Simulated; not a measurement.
# Ag2K2Te2, PBEsol: a self-consistent calculation at fixed positions

Program: an electronic-structure code (development build), plane waves with its own PAW datasets. The cell is a known structure type with other elements put in, at an estimated volume. It was generated, and needn't be a real material.

## Input

Lengths are in Å, energies in eV and positions fractional. Keys for the starting density, mixing and convergence are left out.

```yaml
crystal:
  lattice:
    - [4.807301, 0.0, 0.0]
    - [0.0, 4.807301, 0.0]
    - [0.0, 0.0, 7.803633]
  atoms:
    - { symbol: Ag, position: [0.75, 0.25, 0.5] }
    - { symbol: Ag, position: [0.25, 0.75, 0.5] }
    - { symbol: K, position: [0.25, 0.25, 0.166] }
    - { symbol: K, position: [0.75, 0.75, 0.834] }
    - { symbol: Te, position: [0.25, 0.25, 0.723] }
    - { symbol: Te, position: [0.75, 0.75, 0.277] }
kpoints:
  mp_grid: { grid: [4, 4, 3], shift: [0.5, 0.5, 0.5] }
magnetization:
  spin_polarized: false
scf:
  occupations: { method: fermi_dirac, width: 0.1445 }
  lower_state_search: "off"
hamiltonian:
  pseudopotentials: { kind: paw }
  xc: pbesol
basis:
  ecutwfc: 420
```

## Result

- Free energy: -31883.0735 eV per cell, -5313.8456 eV per atom (its zero depends on the PAW datasets)
- Energy extrapolated to zero smearing: -31883.0729 eV per cell
- Valence electrons: 88
- k-points at the start of the run: 6
- Spin: not polarised

Electrons near each atom are the smooth valence density's integral over a sphere (radii in Å: Ag 1.40, K 1.40, Te 1.40). The spheres may overlap, only waves up to 11 Å⁻¹ are summed, and the values aren't ionic charges.

| Atom | Electrons |
|---|---|
| Ag 1 | 17.95 |
| Ag 2 | 17.95 |
| K 3 | 7.85 |
| K 4 | 7.85 |
| Te 5 | 14.12 |
| Te 6 | 14.12 |

Long-wave Fourier components of the smooth valence density, as its integral over the cell times exp(-iG·r), in electrons:

| h k l | d, Å | Re | Im |
|---|---|---|---|
| 0 0 1 | 7.804 | -32.5 | 0.00 |
| 0 1 1 | 4.093 | 12.3 | 0.00 |
| 0 1 -1 | 4.093 | -12.3 | 0.00 |
| 1 0 1 | 4.093 | 12.3 | 0.00 |
| 1 0 -1 | 4.093 | -12.3 | 0.00 |
| 0 0 2 | 3.902 | 1.70 | 0.00 |
| 1 1 0 | 3.399 | -4.56 | 0.00 |
| 1 -1 0 | 3.399 | 4.56 | 0.00 |
| 1 1 1 | 3.116 | -28.0 | 0.00 |
| 1 1 -1 | 3.116 | -28.0 | 0.00 |
| 1 -1 1 | 3.116 | 28.0 | 0.00 |
| 1 -1 -1 | 3.116 | 28.0 | 0.00 |
| 0 1 2 | 3.030 | -15.0 | 0.00 |
| 0 1 -2 | 3.030 | 15.0 | 0.00 |

This state isn't known to be the ground state.
